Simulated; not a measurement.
# Y2V2O8, a composed functional +U: a self-consistent calculation at fixed positions

Program: an electronic-structure code (development build), plane waves with its own PAW datasets. The cell matches entry 9009764 of the Crystallography Open Database, at 1.030 times its volume per atom.

## Input

Lengths are in Å, energies in eV and positions fractional. Keys for the starting density, mixing and convergence are left out.

```yaml
crystal:
  lattice:
    - [-3.59476921, 3.59476921, 3.17612098]
    - [3.59476921, -3.59476921, 3.17612098]
    - [3.59476921, 3.59476921, -3.17612098]
  atoms:
    - { symbol: "Y", position: [0.875, 0.125, 0.75] }
    - { symbol: "Y", position: [0.125, 0.875, 0.25] }
    - { symbol: V, position: [0.625, 0.375, 0.25] }
    - { symbol: V, position: [0.375, 0.625, 0.75] }
    - { symbol: O, position: [0.635, 0.2008, 0.4342] }
    - { symbol: O, position: [0.2008, 0.2666, 0.5658] }
    - { symbol: O, position: [0.2666, 0.2008, 0.0658] }
    - { symbol: O, position: [0.2008, 0.635, 0.9342] }
    - { symbol: O, position: [0.365, 0.7992, 0.5658] }
    - { symbol: O, position: [0.7992, 0.365, 0.0658] }
    - { symbol: O, position: [0.7334, 0.7992, 0.9342] }
    - { symbol: O, position: [0.7992, 0.7334, 0.4342] }
kpoints:
  mp_grid: { grid: [4, 4, 4], shift: [0.5, 0.5, 0.5] }
magnetization:
  spin_polarized: true
scf:
  occupations: { method: fermi_dirac, width: 0.0154 }
hamiltonian:
  pseudopotentials: { kind: paw }
  xc: { exchange: { pbe: 0.17, slater: 0.83 }, correlation: lyp }
  hubbard:
    projectors: atomic
    sites:
      - { species: V, l: d, u_eff: 4.84 }
      - { species: O, l: p, u_eff: 5.34 }
basis:
  ecutwfc: 420
```

## Result

- Free energy: -17556.9484 eV per cell, -1463.0790 eV per atom (its zero depends on the PAW datasets)
- Energy extrapolated to zero smearing: -17556.9484 eV per cell
- Valence electrons: 96
- k-points at the start of the run: 11
- Spin: collinear, with every site's spin moment under 0.01 μB

Electrons near each atom are the smooth valence density's integral over a sphere (radii in Å: Y 1.40, V 1.40, O 0.95). The spheres may overlap, only waves up to 11 Å⁻¹ are summed, and the values aren't ionic charges.

| Atom | Electrons |
|---|---|
| Y 1 | 8.80 |
| Y 2 | 8.80 |
| V 3 | 14.51 |
| V 4 | 14.51 |
| O 5 | 5.74 |
| O 6 | 5.74 |
| O 7 | 5.74 |
| O 8 | 5.74 |
| O 9 | 5.74 |
| O 10 | 5.74 |
| O 11 | 5.74 |
| O 12 | 5.74 |

Long-wave Fourier components of the smooth valence density, as its integral over the cell times exp(-iG·r), in electrons:

| h k l | d, Å | Re | Im |
|---|---|---|---|
| 0 1 -1 | 4.760 | 5.43 | 0.00 |
| 0 1 0 | 4.760 | -5.43 | 0.00 |
| 1 0 0 | 4.760 | -5.43 | 0.00 |
| 1 0 -1 | 4.760 | -5.43 | 0.00 |
| 1 -1 1 | 3.595 | -36.7 | 0.00 |
| 1 -1 -1 | 3.595 | 36.7 | 0.00 |
| 0 1 1 | 2.869 | -14.3 | 0.00 |
| 0 1 -2 | 2.869 | 14.3 | 0.00 |
| 1 0 1 | 2.869 | 14.3 | 0.00 |
| 1 0 -2 | 2.869 | 14.3 | 0.00 |
| 1 -2 0 | 2.869 | 14.3 | 0.00 |
| 1 -2 1 | 2.869 | 14.3 | 0.00 |
| 2 -1 0 | 2.869 | 14.3 | 0.00 |
| 2 -1 -1 | 2.869 | -14.3 | 0.00 |

This state isn't known to be the ground state.
